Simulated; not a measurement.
# HgF2, HSE06 with spin-orbit coupling: a self-consistent calculation at fixed positions

Program: an electronic-structure code (development build), plane waves with its own PAW datasets. The cell is a known structure type with other elements put in, then strained and with its atoms displaced. It was generated, and needn't be a real material.

## Input

Lengths are in Å, energies in eV and positions fractional. Keys for the starting density, mixing and convergence are left out.

```yaml
crystal:
  lattice:
    - [-0.051357, 2.670831, 2.803091]
    - [2.667905, -0.018816, 2.77055]
    - [2.79944, 2.769825, -0.150351]
  atoms:
    - { symbol: Hg, position: [0.016584, 0.011641, 0.003435] }
    - { symbol: F, position: [0.281302, 0.304737, 0.205826] }
    - { symbol: F, position: [0.762709, 0.69915, 0.78558] }
kpoints:
  mp_grid: { grid: [3, 3, 3], shift: [0, 0, 0] }
magnetization:
  noncollinear: true
  spin_orbit: true
scf:
  occupations: { method: fermi_dirac }
hamiltonian:
  pseudopotentials: { kind: paw_fr }
  xc: hse06
basis:
  ecutwfc: 420
```

## Result

The hybrid ran on the mesh above. Its free energy and density were then corrected to a 6×6×5 mesh, by adding the change that a PBE run showed between the two meshes.

- Free energy: -15446.7158 eV per cell, -5148.9053 eV per atom (its zero depends on the PAW datasets)
- Valence electrons: 34
- k-points at the start of the run: 14
- Spin: spinor wavefunctions, with every site's spin moment under 0.01 μB

Electrons near each atom are the smooth valence density's integral over a sphere (radii in Å: Hg 1.40, F 0.96). The spheres may overlap, only waves up to 11 Å⁻¹ are summed, and the values aren't ionic charges.

| Atom | Electrons |
|---|---|
| Hg 1 | 18.32 |
| F 2 | 6.72 |
| F 3 | 6.72 |

Long-wave Fourier components of the smooth valence density, as its integral over the cell times exp(-iG·r), in electrons:

| h k l | d, Å | Re | Im |
|---|---|---|---|
| 0 0 1 | 3.357 | 16.4 | -0.21 |
| 1 0 0 | 3.201 | 12.4 | -1.27 |
| 0 1 0 | 3.154 | 9.29 | -0.90 |
| 1 1 1 | 3.130 | 14.2 | -2.74 |
| 1 1 0 | 2.856 | 1.96 | -0.62 |
| 0 1 1 | 2.754 | 1.09 | -1.25 |
| 1 0 1 | 2.727 | 1.23 | -0.31 |
| 1 0 -1 | 2.049 | 15.9 | -1.96 |
| 0 1 -1 | 2.014 | 14.7 | -0.67 |
| 1 1 2 | 1.965 | 15.2 | -2.42 |
| 2 1 1 | 1.933 | 14.4 | -4.18 |
| 1 2 1 | 1.922 | 13.9 | -2.92 |
| 1 -1 0 | 1.912 | 14.6 | -1.15 |
| 1 1 -1 | 1.766 | 2.26 | -0.26 |

This state isn't known to be the ground state.
